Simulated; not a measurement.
# Sb2Fe2Se6, PBE: a self-consistent calculation at fixed positions

Program: an electronic-structure code (development build), plane waves with its own PAW datasets. The cell is a known structure type with other elements put in, at an estimated volume. It was generated, and needn't be a real material.

## Input

Lengths are in Å, energies in eV and positions fractional. Keys for the starting density, mixing and convergence are left out.

```yaml
crystal:
  lattice:
    - [6.563673, 0.0, 0.0]
    - [-3.281836, 5.684308, 0.0]
    - [-3.281836, 1.894769, 6.914643]
  atoms:
    - { symbol: Sb, position: [0.5569, 0.4431, 0.6707] }
    - { symbol: Fe, position: [0.8313, 0.1687, 0.4939] }
    - { symbol: Fe, position: [0.1658, 0.8342, 0.4974] }
    - { symbol: Se, position: [0.5697, 0.0582, 0.7438] }
    - { symbol: Se, position: [0.9418, 0.7677, 0.7438] }
    - { symbol: Se, position: [0.2323, 0.4303, 0.7438] }
    - { symbol: Sb, position: [0.4437, 0.5563, 0.3311] }
    - { symbol: Se, position: [0.4115, 0.917, 0.24] }
    - { symbol: Se, position: [0.083, 0.2545, 0.24] }
    - { symbol: Se, position: [0.7455, 0.5885, 0.24] }
kpoints:
  mp_grid: { grid: [4, 4, 3], shift: [0.5, 0.5, 0.0] }
magnetization:
  spin_polarized: false
scf:
  occupations: { method: fermi_dirac }
  lower_state_search: "off"
hamiltonian:
  pseudopotentials: { kind: paw }
  xc: pbe
basis:
  ecutwfc: 420
```

## Result

- Free energy: -54738.2340 eV per cell, -5473.8234 eV per atom (its zero depends on the PAW datasets)
- Energy extrapolated to zero smearing: -54738.0722 eV per cell
- Valence electrons: 158
- k-points at the start of the run: 24
- Spin: not polarised

Electrons near each atom are the smooth valence density's integral over a sphere (radii in Å: Sb 1.40, Fe 1.40, Se 1.40). The spheres may overlap, only waves up to 11 Å⁻¹ are summed, and the values aren't ionic charges.

| Atom | Electrons |
|---|---|
| Sb 1 | 13.67 |
| Fe 2 | 15.03 |
| Fe 3 | 15.14 |
| Se 4 | 15.00 |
| Se 5 | 15.00 |
| Se 6 | 15.00 |
| Sb 7 | 13.93 |
| Se 8 | 15.12 |
| Se 9 | 15.12 |
| Se 10 | 15.12 |

Long-wave Fourier components of the smooth valence density, as its integral over the cell times exp(-iG·r), in electrons:

| h k l | d, Å | Re | Im |
|---|---|---|---|
| 0 0 1 | 6.915 | -41.4 | -0.74 |
| 1 0 0 | 5.482 | -7.10 | -3.18 |
| 1 -1 -1 | 5.482 | -7.10 | 3.18 |
| 0 1 0 | 5.482 | -7.10 | 3.18 |
| 1 0 -1 | 4.985 | 1.31 | -1.64 |
| 1 -1 0 | 4.985 | 1.31 | 1.64 |
| 0 1 1 | 4.985 | 1.31 | 1.64 |
| 1 0 1 | 3.831 | -7.06 | 1.49 |
| 1 -1 -2 | 3.831 | -7.06 | -1.49 |
| 0 1 -1 | 3.831 | -7.06 | -1.49 |
| 0 0 2 | 3.457 | -56.2 | -5.77 |
| 1 0 -2 | 3.351 | 15.1 | 2.33 |
| 1 -1 1 | 3.351 | 15.1 | -2.33 |
| 0 1 2 | 3.351 | 15.1 | -2.33 |

This state isn't known to be the ground state.
